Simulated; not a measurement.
# Te5Be2Rb, r2SCAN with spin-orbit coupling: a self-consistent calculation at fixed positions

Program: an electronic-structure code (development build), plane waves with its own PAW datasets. The cell is a known structure type with other elements put in, then strained and with its atoms displaced. It was generated, and needn't be a real material.

## Input

Lengths are in Å, energies in eV and positions fractional. Keys for the starting density, mixing and convergence are left out.

```yaml
crystal:
  lattice:
    - [5.010203, 2.968709, 0.008935]
    - [5.052799, -2.96214, 0.005307]
    - [0.123742, -0.048247, -7.741904]
  atoms:
    - { symbol: Te, position: [0.31115, 0.316149, 0.199365] }
    - { symbol: Te, position: [0.589444, 0.902776, 0.470178] }
    - { symbol: Be, position: [0.700891, 0.5958, 0.595292] }
    - { symbol: Te, position: [0.657166, 0.670264, 0.824832] }
    - { symbol: Te, position: [0.027551, 0.36463, 0.535803] }
    - { symbol: Be, position: [0.362757, 0.253545, 0.43654] }
    - { symbol: Te, position: [0.4629, 0.484557, 0.523924] }
    - { symbol: Rb, position: [0.995172, 0.997897, 0.990966] }
kpoints:
  mp_grid: { grid: [4, 4, 3], shift: [0.5, 0.0, 0.5] }
magnetization:
  noncollinear: true
  spin_orbit: true
scf:
  occupations: { method: fermi_dirac, width: 0.0116 }
hamiltonian:
  pseudopotentials: { kind: paw_fr }
  xc: r2scan
basis:
  ecutwfc: 500
```

## Result

- Free energy: -38360.4888 eV per cell, -4795.0611 eV per atom (its zero depends on the PAW datasets)
- Energy extrapolated to zero smearing: -38360.4875 eV per cell
- Valence electrons: 93
- k-points at the start of the run: 24
- Spin: spinor wavefunctions, with every site's spin moment under 0.01 μB

Electrons near each atom are the smooth valence density's integral over a sphere (radii in Å: Te 1.40, Be 1.31, Rb 1.40). The spheres may overlap, only waves up to 11 Å⁻¹ are summed, and the values aren't ionic charges.

| Atom | Electrons |
|---|---|
| Te 1 | 14.40 |
| Te 2 | 14.75 |
| Be 3 | 5.92 |
| Te 4 | 14.45 |
| Te 5 | 14.78 |
| Be 6 | 5.49 |
| Te 7 | 14.72 |
| Rb 8 | 7.46 |

Long-wave Fourier components of the smooth valence density, as its integral over the cell times exp(-iG·r), in electrons:

| h k l | d, Å | Re | Im |
|---|---|---|---|
| 0 0 1 | 7.742 | -26.9 | 2.59 |
| 0 1 0 | 5.124 | -17.0 | -4.52 |
| 1 0 0 | 5.095 | -17.7 | 0.95 |
| 1 1 0 | 5.031 | -20.8 | -6.83 |
| 0 1 1 | 4.299 | -4.95 | -1.00 |
| 1 0 1 | 4.259 | -6.11 | 1.19 |
| 1 0 -1 | 4.253 | 30.8 | -1.96 |
| 0 1 -1 | 4.247 | 29.5 | 11.2 |
| 1 1 1 | 4.247 | 31.0 | 7.65 |
| 1 1 -1 | 4.191 | -8.26 | -2.89 |
| 0 0 2 | 3.871 | 22.5 | -1.37 |
| 0 1 2 | 3.109 | -14.2 | 7.73 |
| 1 1 2 | 3.090 | 13.0 | -5.49 |
| 1 0 2 | 3.084 | -12.0 | -2.57 |

This state isn't known to be the ground state.
